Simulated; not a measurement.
# Mo2S3Pd, r2SCAN: a self-consistent calculation at fixed positions

Program: an electronic-structure code (development build), plane waves with its own PAW datasets. The cell is a crystal's, with a point defect. It was generated, and needn't be a real material.

## Input

Lengths are in Å, energies in eV and positions fractional. Keys for the starting density, mixing and convergence are left out.

```yaml
crystal:
  lattice:
    - [3.125446, 0.029395, 0.021323]
    - [-1.537266, 2.661232, 0.062211]
    - [0.082955, 0.327357, 11.895885]
  atoms:
    - { symbol: Mo, position: [0.279745, 0.67078, 0.253058] }
    - { symbol: Mo, position: [0.647046, 0.332699, 0.745003] }
    - { symbol: S, position: [0.356794, 0.710622, 0.634938] }
    - { symbol: Pd, position: [0.606709, 0.338474, 0.132085] }
    - { symbol: S, position: [0.356452, 0.676523, 0.872443] }
    - { symbol: S, position: [0.680766, 0.348963, 0.378027] }
kpoints:
  mp_grid: { grid: [7, 7, 2], shift: [0.5, 0.0, 0.0] }
magnetization:
  spin_polarized: true
  magnetic_field: 2.16
scf:
  occupations: { method: gaussian, width: 0.1705 }
hamiltonian:
  pseudopotentials: { kind: paw }
  xc: r2scan
basis:
  ecutwfc: 500
```

## Result

- Free energy: -19638.2582 eV per cell, -3273.0430 eV per atom (its zero depends on the PAW datasets)
- Energy extrapolated to zero smearing: -19638.2459 eV per cell
- Valence electrons: 64
- k-points at the start of the run: 50
- Spin: collinear, with every site's spin moment under 0.01 μB

Electrons near each atom are the smooth valence density's integral over a sphere (radii in Å: Mo 1.40, S 1.32, Pd 1.40). The spheres may overlap, only waves up to 11 Å⁻¹ are summed, and the values aren't ionic charges.

| Atom | Electrons |
|---|---|
| Mo 1 | 13.56 |
| Mo 2 | 13.55 |
| S 3 | 5.96 |
| Pd 4 | 17.89 |
| S 5 | 5.65 |
| S 6 | 5.71 |

Long-wave Fourier components of the smooth valence density, as its integral over the cell times exp(-iG·r), in electrons:

| h k l | d, Å | Re | Im |
|---|---|---|---|
| 0 0 1 | 11.882 | 7.17 | -8.50 |
| 0 0 2 | 5.941 | -25.5 | -11.3 |
| 0 0 3 | 3.961 | -6.85 | -6.52 |
| 0 0 4 | 2.970 | -3.73 | 3.19 |
| 1 0 0 | 2.720 | -17.5 | 3.91 |
| 1 -1 0 | 2.676 | -12.4 | -10.7 |
| 1 0 1 | 2.674 | -8.22 | 4.80 |
| 0 1 0 | 2.673 | -14.9 | -6.64 |
| 0 1 1 | 2.638 | -1.81 | -1.02 |
| 1 0 -1 | 2.629 | -1.30 | 0.99 |
| 1 -1 -1 | 2.620 | 1.41 | -7.82 |
| 1 -1 1 | 2.602 | -0.73 | -2.79 |
| 0 1 -1 | 2.578 | -4.01 | -8.29 |
| 1 0 2 | 2.510 | 10.8 | 7.97 |

This state isn't known to be the ground state.
